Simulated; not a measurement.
# Sn2As4Zn2, a composed functional: a self-consistent calculation at fixed positions

Program: an electronic-structure code (development build), plane waves with its own PAW datasets. The cell is strained, with displaced atoms. It was generated, and needn't be a real material.

## Input

Lengths are in Å, energies in eV and positions fractional. Keys for the starting density, mixing and convergence are left out.

```yaml
crystal:
  lattice:
    - [-0.042543, 5.605338, -0.182186]
    - [5.813362, -0.042543, 0.149323]
    - [2.736086, 2.963583, -5.892534]
  atoms:
    - { symbol: Sn, position: [0.49792, 0.50369, 0.99716] }
    - { symbol: Sn, position: [0.25191, 0.749371, 0.496984] }
    - { symbol: As, position: [0.379973, 0.36332, 0.750296] }
    - { symbol: As, position: [0.644222, 0.11616, 0.247931] }
    - { symbol: As, position: [0.864474, 0.8913, 0.754027] }
    - { symbol: As, position: [0.106526, 0.632246, 0.252756] }
    - { symbol: Zn, position: [0.002058, 0.003615, 0.001178] }
    - { symbol: Zn, position: [0.745192, 0.244012, 0.501627] }
kpoints:
  mp_grid: { grid: [4, 4, 3], shift: [0.5, 0.0, 0.5] }
magnetization:
  spin_polarized: false
scf:
  occupations: { method: fermi_dirac, width: 0.0701 }
  lower_state_search: "off"
hamiltonian:
  pseudopotentials: { kind: paw }
  xc: { exchange: { rpw86: 0.77, slater: 0.23 }, correlation: pbe }
basis:
  ecutwfc: 420
```

## Result

- Free energy: -38081.3559 eV per cell, -4760.1695 eV per atom (its zero depends on the PAW datasets)
- Energy extrapolated to zero smearing: -38081.3551 eV per cell
- Valence electrons: 112
- k-points at the start of the run: 24
- Spin: not polarised

Electrons near each atom are the smooth valence density's integral over a sphere (radii in Å: Sn 1.40, As 1.40, Zn 1.40). The spheres may overlap, only waves up to 11 Å⁻¹ are summed, and the values aren't ionic charges.

| Atom | Electrons |
|---|---|
| Sn 1 | 12.43 |
| Sn 2 | 12.43 |
| As 3 | 14.26 |
| As 4 | 14.26 |
| As 5 | 14.25 |
| As 6 | 14.27 |
| Zn 7 | 11.50 |
| Zn 8 | 11.45 |

Long-wave Fourier components of the smooth valence density, as its integral over the cell times exp(-iG·r), in electrons:

| h k l | d, Å | Re | Im |
|---|---|---|---|
| 0 0 1 | 5.862 | 0.30 | 0.02 |
| 0 1 0 | 5.311 | 2.00 | 0.19 |
| 1 0 1 | 5.179 | 0.52 | -2.30 |
| 0 1 1 | 5.103 | 2.23 | -0.47 |
| 1 0 0 | 4.931 | 0.07 | 1.97 |
| 1 -1 0 | 4.055 | 0.09 | 1.61 |
| 1 1 1 | 4.005 | 0.01 | -0.74 |
| 1 -1 1 | 3.469 | 36.2 | 44.1 |
| 1 1 2 | 3.323 | 34.9 | -42.5 |
| 0 1 -1 | 3.320 | -2.12 | -0.30 |
| 1 0 2 | 3.303 | -0.70 | -2.24 |
| 1 1 0 | 3.291 | 35.1 | 42.8 |
| 1 -1 -1 | 3.216 | 35.5 | -41.5 |
| 0 1 2 | 3.169 | -2.74 | -0.16 |

This state isn't known to be the ground state.
